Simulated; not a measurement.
# LuFe2O4Ni4N, a composed functional: a self-consistent calculation at fixed positions

Program: an electronic-structure code (development build), plane waves with its own PAW datasets. The cell is a stack of two films. It was generated, and needn't be a real material.

## Input

Lengths are in Å, energies in eV and positions fractional. Keys for the starting density, mixing and convergence are left out.

```yaml
crystal:
  lattice:
    - [3.370534, 0.007771, 0.014325]
    - [-0.802379, 3.270565, -0.091863]
    - [0.048763, -0.3217, 12.567873]
  atoms:
    - { symbol: Lu, position: [0.728297, 0.088113, 0.447928] }
    - { symbol: Fe, position: [0.029525, 0.694435, 0.247622], spin: 4.0 }
    - { symbol: Fe, position: [0.701831, 0.015235, 0.060646], spin: -4.0 }
    - { symbol: O, position: [0.018909, 0.650201, 0.081433] }
    - { symbol: O, position: [0.683033, 0.981954, 0.223077] }
    - { symbol: O, position: [0.058939, 0.707091, 0.397172] }
    - { symbol: O, position: [0.396177, 0.406049, 0.530708] }
    - { symbol: Ni, position: [0.57345, 0.804092, 0.864505], spin: 2.0 }
    - { symbol: Ni, position: [0.653612, 0.370907, 0.690377], spin: -2.0 }
    - { symbol: Ni, position: [0.163719, 0.873182, 0.689648], spin: 2.0 }
    - { symbol: Ni, position: [0.114783, 0.349456, 0.865802], spin: -2.0 }
    - { symbol: "N", position: [0.133713, 0.312517, 0.675262] }
kpoints:
  mp_grid: { grid: [6, 6, 2], shift: [0.0, 0.5, 0.5] }
magnetization:
  spin_polarized: true
scf:
  occupations: { method: fermi_dirac, width: 0.025 }
hamiltonian:
  pseudopotentials: { kind: paw }
  xc: { exchange: { rpw86: 0.4, rpbe: 0.6 }, correlation: pbe }
basis:
  ecutwfc: 420
```

## Result

- Free energy: -49832.2900 eV per cell, -4152.6908 eV per atom (its zero depends on the PAW datasets)
- Energy extrapolated to zero smearing: -49832.2842 eV per cell
- Valence electrons: 158
- k-points at the start of the run: 36
- Spin: collinear
- Total spin moment of the cell: about -1.3 μB

Electrons near each atom are the smooth valence density's integral over a sphere (radii in Å: Lu 1.40, Fe 1.40, O 0.95, Ni 1.38, N 1.02). The spheres may overlap, only waves up to 11 Å⁻¹ are summed, and the values aren't ionic charges. The spin moments are the program's own, from other spheres that don't overlap.

| Atom | Electrons | Spin moment, μB |
|---|---|---|
| Lu 1 | 23.40 | 0.01 |
| Fe 2 | 16.22 | 3.02 |
| Fe 3 | 15.55 | -3.12 |
| O 4 | 5.66 | -0.17 |
| O 5 | 5.75 | 0.22 |
| O 6 | 5.84 | 0.12 |
| O 7 | 5.72 | 0.02 |
| Ni 8 | 18.11 | -0.79 |
| Ni 9 | 19.42 | -0.03 |
| Ni 10 | 19.57 | -0.02 |
| Ni 11 | 18.01 | -0.77 |
| N 12 | 5.69 | -0.01 |

Long-wave Fourier components of the smooth valence density, as its integral over the cell times exp(-iG·r), in electrons:

| h k l | d, Å | Re | Im |
|---|---|---|---|
| 0 0 1 | 12.554 | -4.47 | 23.3 |
| 0 0 2 | 6.277 | -12.9 | 6.54 |
| 0 0 3 | 4.185 | -4.79 | -14.6 |
| 1 0 0 | 3.275 | 8.60 | 20.1 |
| 0 1 0 | 3.269 | 15.1 | 5.34 |
| 0 1 -1 | 3.205 | -17.0 | 25.0 |
| 1 0 -1 | 3.173 | -14.9 | 10.7 |
| 1 0 1 | 3.166 | 17.0 | -16.0 |
| 0 0 4 | 3.139 | -8.44 | 28.6 |
| 0 1 1 | 3.124 | 12.3 | 0.89 |
| 0 1 -2 | 2.964 | 16.1 | -16.4 |
| 1 0 -2 | 2.909 | -12.6 | 18.3 |
| 1 0 2 | 2.898 | -14.5 | 17.4 |
| 0 1 2 | 2.839 | 13.7 | -16.6 |

This state isn't known to be the ground state.
